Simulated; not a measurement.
# Pr2O2I2, PBE: a self-consistent calculation at fixed positions

Program: an electronic-structure code (development build), plane waves with its own PAW datasets. The cell is a known structure type with other elements put in, at an estimated volume. It was generated, and needn't be a real material.

## Input

Lengths are in Å, energies in eV and positions fractional. Keys for the starting density, mixing and convergence are left out.

```yaml
crystal:
  lattice:
    - [4.1326554, 0.0, 0.0]
    - [0.0, 4.1326554, 0.0]
    - [0.0, 0.0, 9.10101644]
  atoms:
    - { symbol: Pr, position: [0.0, 0.5, 0.135] }
    - { symbol: Pr, position: [0.5, 0.0, 0.865] }
    - { symbol: O, position: [0.0, 0.0, 0.0] }
    - { symbol: O, position: [0.5, 0.5, 0.0] }
    - { symbol: I, position: [0.0, 0.5, 0.66] }
    - { symbol: I, position: [0.5, 0.0, 0.34] }
kpoints:
  mp_grid: { grid: [4, 4, 2], shift: [0.0, 0.0, 0.5] }
magnetization:
  spin_polarized: true
scf:
  occupations: { method: fermi_dirac }
hamiltonian:
  pseudopotentials: { kind: paw }
  xc: pbe
basis:
  ecutwfc: 420
```

## Result

- Free energy: -30040.7908 eV per cell, -5006.7985 eV per atom (its zero depends on the PAW datasets)
- Energy extrapolated to zero smearing: -30040.6380 eV per cell
- Valence electrons: 72
- k-points at the start of the run: 6
- Spin: collinear
- Total spin moment of the cell: about 4.0 μB

Electrons near each atom are the smooth valence density's integral over a sphere (radii in Å: Pr 1.40, O 0.95, I 1.40). The spheres may overlap, only waves up to 11 Å⁻¹ are summed, and the values aren't ionic charges. The spin moments are the program's own, from other spheres that don't overlap.

| Atom | Electrons | Spin moment, μB |
|---|---|---|
| Pr 1 | 10.39 | 1.92 |
| Pr 2 | 10.39 | 1.92 |
| O 3 | 5.66 | -0.05 |
| O 4 | 5.66 | -0.05 |
| I 5 | 15.13 | -0.02 |
| I 6 | 15.13 | -0.02 |

Long-wave Fourier components of the smooth valence density, as its integral over the cell times exp(-iG·r), in electrons:

| h k l | d, Å | Re | Im |
|---|---|---|---|
| 0 0 1 | 9.101 | 9.98 | 0.00 |
| 0 0 2 | 4.551 | -2.60 | 0.00 |
| 0 1 1 | 3.763 | 0.00 | -9.38 |
| 0 1 -1 | 3.763 | 0.00 | 9.38 |
| 1 0 1 | 3.763 | 0.00 | 9.38 |
| 1 0 -1 | 3.763 | 0.00 | -9.38 |
| 0 1 2 | 3.059 | 0.00 | 30.1 |
| 0 1 -2 | 3.059 | 0.00 | -30.1 |
| 1 0 2 | 3.059 | 0.00 | -30.1 |
| 1 0 -2 | 3.059 | 0.00 | 30.1 |
| 0 0 3 | 3.034 | 19.9 | 0.00 |
| 1 1 0 | 2.922 | -21.6 | 0.00 |
| 1 -1 0 | 2.922 | -21.6 | 0.00 |
| 1 1 1 | 2.782 | 12.0 | 0.00 |

This state isn't known to be the ground state. An open f shell has many self-consistent states, and a run often ends in a higher one.
